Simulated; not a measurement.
# Ho2Ni2Si3Re, r2SCAN: a self-consistent calculation at fixed positions

Program: an electronic-structure code (development build), plane waves with its own PAW datasets. The cell is a crystal's, with a point defect. It was generated, and needn't be a real material.

## Input

Lengths are in Å, energies in eV and positions fractional. Keys for the starting density, mixing and convergence are left out.

```yaml
crystal:
  lattice:
    - [4.110124, -0.015321, -0.004279]
    - [2.074628, -5.256119, 0.012222]
    - [0.007339, 0.019287, -7.003809]
  atoms:
    - { symbol: Ho, position: [0.35142, 0.129762, 0.256398] }
    - { symbol: Ho, position: [0.640995, 0.860348, 0.737794] }
    - { symbol: Ni, position: [0.324295, 0.454486, 0.714353] }
    - { symbol: Ni, position: [0.76905, 0.566231, 0.244881] }
    - { symbol: Si, position: [0.138015, 0.692648, 0.457057] }
    - { symbol: Si, position: [0.81768, 0.335198, 0.965166] }
    - { symbol: Re, position: [0.804428, 0.335974, 0.575573] }
    - { symbol: Si, position: [0.170965, 0.651973, 0.064034] }
kpoints:
  mp_grid: { grid: [5, 4, 3], shift: [0.5, 0.0, 0.0] }
magnetization:
  spin_polarized: false
scf:
  occupations: { method: fermi_dirac }
  lower_state_search: standard
hamiltonian:
  pseudopotentials: { kind: paw }
  xc: r2scan
basis:
  ecutwfc: 500
```

## Result

- Free energy: -47144.9477 eV per cell, -5893.1185 eV per atom (its zero depends on the PAW datasets)
- Energy extrapolated to zero smearing: -47144.5237 eV per cell
- Valence electrons: 105
- k-points at the start of the run: 31
- Spin: not polarised

Electrons near each atom are the smooth valence density's integral over a sphere (radii in Å: Ho 1.40, Ni 1.38, Si 1.40, Re 1.40). The spheres may overlap, only waves up to 11 Å⁻¹ are summed, and the values aren't ionic charges.

| Atom | Electrons |
|---|---|
| Ho 1 | 18.92 |
| Ho 2 | 18.93 |
| Ni 3 | 18.41 |
| Ni 4 | 17.97 |
| Si 5 | 3.42 |
| Si 6 | 3.29 |
| Re 7 | 13.79 |
| Si 8 | 3.31 |

Long-wave Fourier components of the smooth valence density, as its integral over the cell times exp(-iG·r), in electrons:

| h k l | d, Å | Re | Im |
|---|---|---|---|
| 0 0 1 | 7.004 | -14.4 | 4.24 |
| 0 1 0 | 5.248 | -17.2 | -5.36 |
| 0 1 -1 | 4.211 | 13.2 | 10.1 |
| 0 1 1 | 4.189 | -2.91 | 3.73 |
| 1 1 0 | 3.837 | -26.8 | -6.03 |
| 1 0 0 | 3.817 | -17.7 | 9.45 |
| 0 0 2 | 3.502 | -48.0 | -15.9 |
| 1 1 -1 | 3.365 | 20.1 | -10.6 |
| 1 1 1 | 3.365 | -27.2 | 13.9 |
| 1 0 1 | 3.357 | -1.03 | -11.2 |
| 1 0 -1 | 3.346 | 1.39 | 3.84 |
| 0 1 -2 | 2.920 | 7.01 | -15.0 |
| 0 1 2 | 2.906 | -1.00 | 3.44 |
| 1 2 0 | 2.674 | -14.8 | -7.89 |

This state isn't known to be the ground state.
